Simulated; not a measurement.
# Ca4Mg8, r2SCAN: a self-consistent calculation at fixed positions

Program: an electronic-structure code (development build), plane waves with its own PAW datasets. The cell is a slab in vacuum. It was generated, and needn't be a real material.

## Input

Lengths are in Å, energies in eV and positions fractional. Keys for the starting density, mixing and convergence are left out.

```yaml
crystal:
  lattice:
    - [10.413017, 0.0, 0.0]
    - [0.00305, 6.428241, 0.0]
    - [0.0, 0.0, 21.88927994]
  atoms:
    - { symbol: Ca, position: [0.061158, 0.397287, 0.38831794] }
    - { symbol: Ca, position: [0.569836, 0.893501, 0.4814584] }
    - { symbol: Ca, position: [0.443312, 0.361076, 0.39187055] }
    - { symbol: Ca, position: [0.902372, 0.897806, 0.49299963] }
    - { symbol: Mg, position: [0.987228, 0.349985, 0.55665957] }
    - { symbol: Mg, position: [0.505751, 0.411547, 0.56961457] }
    - { symbol: Mg, position: [0.218321, 0.054834, 0.54467635] }
    - { symbol: Mg, position: [0.75215, 0.472497, 0.4886474] }
    - { symbol: Mg, position: [0.243613, 0.682701, 0.53282082] }
    - { symbol: Mg, position: [0.758059, 0.601682, 0.61168206] }
    - { symbol: Mg, position: [0.271033, 0.912562, 0.39964136] }
    - { symbol: Mg, position: [0.711669, 0.11543, 0.58899016] }
kpoints:
  mp_grid: { grid: [2, 3, 1], shift: [0.0, 0.5, 0.0] }
magnetization:
  spin_polarized: false
scf:
  occupations: { method: fermi_dirac }
  lower_state_search: "off"
hamiltonian:
  pseudopotentials: { kind: paw }
  xc: r2scan
efield:
  axis: 3
  dipole_correction: true
basis:
  ecutwfc: 500
```

## Result

- Free energy: -22690.6786 eV per cell, -1890.8899 eV per atom (its zero depends on the PAW datasets)
- Energy extrapolated to zero smearing: -22690.5040 eV per cell
- Valence electrons: 120
- k-points at the start of the run: 4
- Spin: not polarised

Electrons near each atom are the smooth valence density's integral over a sphere (radii in Å: Ca 1.40, Mg 1.40). The spheres may overlap, only waves up to 11 Å⁻¹ are summed, and the values aren't ionic charges.

| Atom | Electrons |
|---|---|
| Ca 1 | 8.22 |
| Ca 2 | 8.32 |
| Ca 3 | 8.24 |
| Ca 4 | 8.34 |
| Mg 5 | 8.78 |
| Mg 6 | 8.75 |
| Mg 7 | 8.81 |
| Mg 8 | 8.85 |
| Mg 9 | 8.80 |
| Mg 10 | 8.77 |
| Mg 11 | 8.71 |
| Mg 12 | 8.83 |

Long-wave Fourier components of the smooth valence density, as its integral over the cell times exp(-iG·r), in electrons:

| h k l | d, Å | Re | Im |
|---|---|---|---|
| 0 0 1 | 21.889 | -106 | 3.48 |
| 0 0 2 | 10.945 | 70.9 | -8.93 |
| 1 0 0 | 10.413 | -1.62 | 3.65 |
| 1 0 1 | 9.403 | -14.4 | -3.49 |
| 1 0 -1 | 9.403 | 16.2 | -4.09 |
| 1 0 2 | 7.544 | 22.7 | 3.14 |
| 1 0 -2 | 7.544 | -20.9 | 5.03 |
| 0 0 3 | 7.296 | -29.7 | 16.2 |
| 0 1 0 | 6.428 | -8.31 | -5.34 |
| 0 1 1 | 6.168 | 5.52 | 1.28 |
| 0 1 -1 | 6.168 | 5.90 | 5.21 |
| 1 0 3 | 5.976 | -18.8 | -2.35 |
| 1 0 -3 | 5.976 | 12.3 | -6.46 |
| 0 1 2 | 5.543 | -1.14 | 5.92 |

This state isn't known to be the ground state.
